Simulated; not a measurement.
# V2O4, r2SCAN +U: a self-consistent calculation at fixed positions

Program: an electronic-structure code (development build), plane waves with its own PAW datasets. The cell is a known structure type with other elements put in, at an estimated volume. It was generated, and needn't be a real material.

## Input

Lengths are in Å, energies in eV and positions fractional. Keys for the starting density, mixing and convergence are left out.

```yaml
crystal:
  lattice:
    - [4.47955343, 0.0, 0.0]
    - [0.0, 4.47955343, 0.0]
    - [0.0, 0.0, 2.94464196]
  atoms:
    - { symbol: V, position: [0.0, 0.0, 0.0], spin: 1.0 }
    - { symbol: V, position: [0.5, 0.5, 0.5], spin: 1.0 }
    - { symbol: O, position: [0.304, 0.304, 0.0] }
    - { symbol: O, position: [0.696, 0.696, 0.0] }
    - { symbol: O, position: [0.804, 0.196, 0.5] }
    - { symbol: O, position: [0.196, 0.804, 0.5] }
kpoints:
  mp_grid: { grid: [4, 4, 6], shift: [0.5, 0.5, 0.0] }
magnetization:
  spin_polarized: true
scf:
  occupations: { method: fermi_dirac, width: 0.015 }
hamiltonian:
  pseudopotentials: { kind: paw }
  xc: r2scan
  hubbard:
    projectors: all-electron-ortho-atomic
    sites: [{ species: V, l: d, u_eff: 1.67 }]
basis:
  ecutwfc: 500
```

## Result

- Free energy: -8110.9375 eV per cell, -1351.8229 eV per atom (its zero depends on the PAW datasets)
- Energy extrapolated to zero smearing: -8110.9375 eV per cell
- Valence electrons: 50
- k-points at the start of the run: 12
- Spin: collinear
- Total spin moment of the cell: about 2.0 μB

Electrons near each atom are the smooth valence density's integral over a sphere (radii in Å: V 1.40, O 0.95). The spheres may overlap, only waves up to 11 Å⁻¹ are summed, and the values aren't ionic charges. The spin moments are the program's own, from other spheres that don't overlap.

| Atom | Electrons | Spin moment, μB |
|---|---|---|
| V 1 | 13.28 | 0.87 |
| V 2 | 13.28 | 0.87 |
| O 3 | 5.81 | -0.05 |
| O 4 | 5.81 | -0.05 |
| O 5 | 5.81 | -0.05 |
| O 6 | 5.81 | -0.05 |

Long-wave Fourier components of the smooth valence density, as its integral over the cell times exp(-iG·r), in electrons:

| h k l | d, Å | Re | Im |
|---|---|---|---|
| 1 1 0 | 3.167 | 18.9 | 0.00 |
| 1 -1 0 | 3.167 | 18.9 | 0.00 |
| 0 1 1 | 2.461 | 8.72 | 0.00 |
| 0 1 -1 | 2.461 | 8.72 | 0.00 |
| 1 0 1 | 2.461 | 8.72 | 0.00 |
| 1 0 -1 | 2.461 | 8.72 | 0.00 |
| 0 2 0 | 2.240 | 1.90 | 0.00 |
| 2 0 0 | 2.240 | 1.90 | 0.00 |
| 1 1 1 | 2.157 | -11.9 | 0.00 |
| 1 1 -1 | 2.157 | -11.9 | 0.00 |
| 1 -1 1 | 2.157 | 11.9 | 0.00 |
| 1 -1 -1 | 2.157 | 11.9 | 0.00 |
| 1 2 0 | 2.003 | 7.42 | 0.00 |
| 1 -2 0 | 2.003 | -7.42 | 0.00 |

This state isn't known to be the ground state.
